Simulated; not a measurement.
# Ag2Si2Li, a composed functional: a self-consistent calculation at fixed positions

Program: an electronic-structure code (development build), plane waves with its own PAW datasets. The cell is a known structure type with other elements put in, then strained and with its atoms displaced. It was generated, and needn't be a real material.

## Input

Lengths are in Å, energies in eV and positions fractional. Keys for the starting density, mixing and convergence are left out.

```yaml
crystal:
  lattice:
    - [-0.041658, 4.037588, 0.022754]
    - [4.061614, -0.041658, 0.000542]
    - [2.009293, 1.969247, -5.103624]
  atoms:
    - { symbol: Ag, position: [0.785265, 0.211718, 0.532866] }
    - { symbol: Ag, position: [0.245167, 0.765509, 0.530676] }
    - { symbol: Si, position: [0.371111, 0.401403, 0.194861] }
    - { symbol: Si, position: [0.639886, 0.588935, 0.806768] }
    - { symbol: Li, position: [0.101262, 0.990619, 0.007048] }
kpoints:
  mp_grid: { grid: [5, 5, 4], shift: [0.5, 0.0, 0.0] }
magnetization:
  spin_polarized: false
scf:
  occupations: { method: fermi_dirac, width: 0.0477 }
  lower_state_search: "off"
hamiltonian:
  pseudopotentials: { kind: paw }
  xc: { exchange: r2scan, correlation: pbe }
basis:
  ecutwfc: 500
```

## Result

- Free energy: -16688.9467 eV per cell, -3337.7893 eV per atom (its zero depends on the PAW datasets)
- Energy extrapolated to zero smearing: -16688.9389 eV per cell
- Valence electrons: 49
- k-points at the start of the run: 51
- Spin: not polarised

Electrons near each atom are the smooth valence density's integral over a sphere (radii in Å: Ag 1.40, Si 1.40, Li 1.40). The spheres may overlap, only waves up to 11 Å⁻¹ are summed, and the values aren't ionic charges.

| Atom | Electrons |
|---|---|
| Ag 1 | 18.35 |
| Ag 2 | 18.33 |
| Si 3 | 3.68 |
| Si 4 | 3.92 |
| Li 5 | 2.57 |

Long-wave Fourier components of the smooth valence density, as its integral over the cell times exp(-iG·r), in electrons:

| h k l | d, Å | Re | Im |
|---|---|---|---|
| 0 0 1 | 5.115 | -27.7 | 6.36 |
| 0 1 0 | 3.775 | 3.88 | 0.39 |
| 0 1 1 | 3.774 | -5.57 | 0.55 |
| 1 0 0 | 3.769 | 2.85 | -1.52 |
| 1 0 1 | 3.741 | -5.44 | -0.08 |
| 1 -1 0 | 2.893 | -19.9 | 2.63 |
| 1 1 1 | 2.834 | -20.4 | 4.31 |
| 1 0 -1 | 2.619 | -0.83 | -1.22 |
| 0 1 -1 | 2.612 | -1.94 | -0.86 |
| 0 1 2 | 2.611 | 5.23 | -1.18 |
| 1 0 2 | 2.591 | 3.92 | -2.62 |
| 0 0 2 | 2.558 | 21.3 | -8.75 |
| 1 -1 -1 | 2.526 | 22.4 | -0.36 |
| 1 -1 1 | 2.510 | 21.2 | -8.58 |

This state isn't known to be the ground state.
